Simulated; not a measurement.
# Ag4F15Au4, r2SCAN: a self-consistent calculation at fixed positions

Program: an electronic-structure code (development build), plane waves with its own PAW datasets. The cell is a crystal's, with a point defect. It was generated, and needn't be a real material.

## Input

Lengths are in Å, energies in eV and positions fractional. Keys for the starting density, mixing and convergence are left out.

```yaml
crystal:
  lattice:
    - [-2.899206, 3.052651, 5.509046]
    - [5.871142, 0.139275, -0.035626]
    - [3.177755, 8.700184, -5.114837]
  atoms:
    - { symbol: Ag, position: [0.372234, 0.253705, 0.871402] }
    - { symbol: Ag, position: [0.892008, 0.259618, 0.367376] }
    - { symbol: Ag, position: [0.117197, 0.759964, 0.614982] }
    - { symbol: Ag, position: [0.620654, 0.749579, 0.126534] }
    - { symbol: F, position: [0.147809, 0.041415, 0.384303] }
    - { symbol: F, position: [0.655984, 0.049151, 0.894833] }
    - { symbol: F, position: [0.405861, 0.219177, 0.645675] }
    - { symbol: F, position: [0.8933, 0.203713, 0.135583] }
    - { symbol: F, position: [0.47222, 0.701335, 0.720536] }
    - { symbol: F, position: [0.232726, 0.55412, 0.465413] }
    - { symbol: F, position: [0.745108, 0.550812, 0.965516] }
    - { symbol: F, position: [0.092426, 0.798961, 0.864381] }
    - { symbol: F, position: [0.578724, 0.7663, 0.354173] }
    - { symbol: F, position: [0.342133, 0.960746, 0.106187] }
    - { symbol: F, position: [0.839738, 0.95423, 0.6079] }
    - { symbol: F, position: [0.271042, 0.462398, 0.027515] }
    - { symbol: F, position: [0.755218, 0.443756, 0.518009] }
    - { symbol: F, position: [0.011633, 0.291306, 0.776751] }
    - { symbol: F, position: [0.50063, 0.285858, 0.273144] }
    - { symbol: Au, position: [0.241729, 0.001933, 0.247258] }
    - { symbol: Au, position: [0.743991, 0.993595, 0.749768] }
    - { symbol: Au, position: [0.004729, 0.507944, 0.997016] }
    - { symbol: Au, position: [0.501899, 0.505475, 0.498034] }
kpoints:
  mp_grid: { grid: [3, 4, 2], shift: [0.5, 0.5, 0.5] }
magnetization:
  spin_polarized: false
scf:
  occupations: { method: fermi_dirac }
  lower_state_search: "off"
hamiltonian:
  pseudopotentials: { kind: paw }
  xc: r2scan
basis:
  ecutwfc: 500
```

## Result

- Free energy: -95197.0013 eV per cell, -4139.0001 eV per atom (its zero depends on the PAW datasets)
- Energy extrapolated to zero smearing: -95196.9400 eV per cell
- Valence electrons: 257
- k-points at the start of the run: 12
- Spin: not polarised

Electrons near each atom are the smooth valence density's integral over a sphere (radii in Å: Ag 1.40, F 0.96, Au 1.40). The spheres may overlap, only waves up to 11 Å⁻¹ are summed, and the values aren't ionic charges.

| Atom | Electrons |
|---|---|
| Ag 1 | 17.72 |
| Ag 2 | 17.68 |
| Ag 3 | 17.70 |
| Ag 4 | 17.70 |
| F 5 | 6.84 |
| F 6 | 6.74 |
| F 7 | 6.78 |
| F 8 | 6.77 |
| F 9 | 6.67 |
| F 10 | 6.70 |
| F 11 | 6.74 |
| F 12 | 6.85 |
| F 13 | 6.88 |
| F 14 | 6.78 |
| F 15 | 6.77 |
| F 16 | 6.71 |
| F 17 | 6.72 |
| F 18 | 6.67 |
| F 19 | 6.71 |
| Au 20 | 18.51 |
| Au 21 | 18.24 |
| Au 22 | 18.80 |
| Au 23 | 18.85 |

Long-wave Fourier components of the smooth valence density, as the integral over the cell of the density times exp(-iG·r), in electrons:

| h k l | d, Å | Re | Im |
|---|---|---|---|
| 0 0 1 | 10.013 | -0.41 | 4.84 |
| 1 0 0 | 6.316 | -5.31 | -3.09 |
| 1 0 -1 | 5.383 | 7.31 | -4.20 |
| 1 0 1 | 5.301 | -4.39 | 4.90 |
| 0 1 1 | 5.213 | -3.96 | -2.75 |
| 1 -1 -1 | 5.183 | -8.07 | 2.21 |
| 0 1 0 | 5.119 | 0.69 | -4.44 |
| 1 -1 0 | 5.056 | 4.42 | 5.92 |
| 0 0 2 | 5.007 | 5.27 | 3.89 |
| 1 -1 -2 | 4.253 | -6.12 | -7.41 |
| 0 1 2 | 4.249 | -24.3 | 4.89 |
| 0 1 -1 | 4.101 | 6.81 | -1.36 |
| 1 -1 1 | 4.050 | -14.4 | 0.70 |
| 1 0 -2 | 3.956 | 5.85 | -4.19 |

This state isn't known to be the ground state.
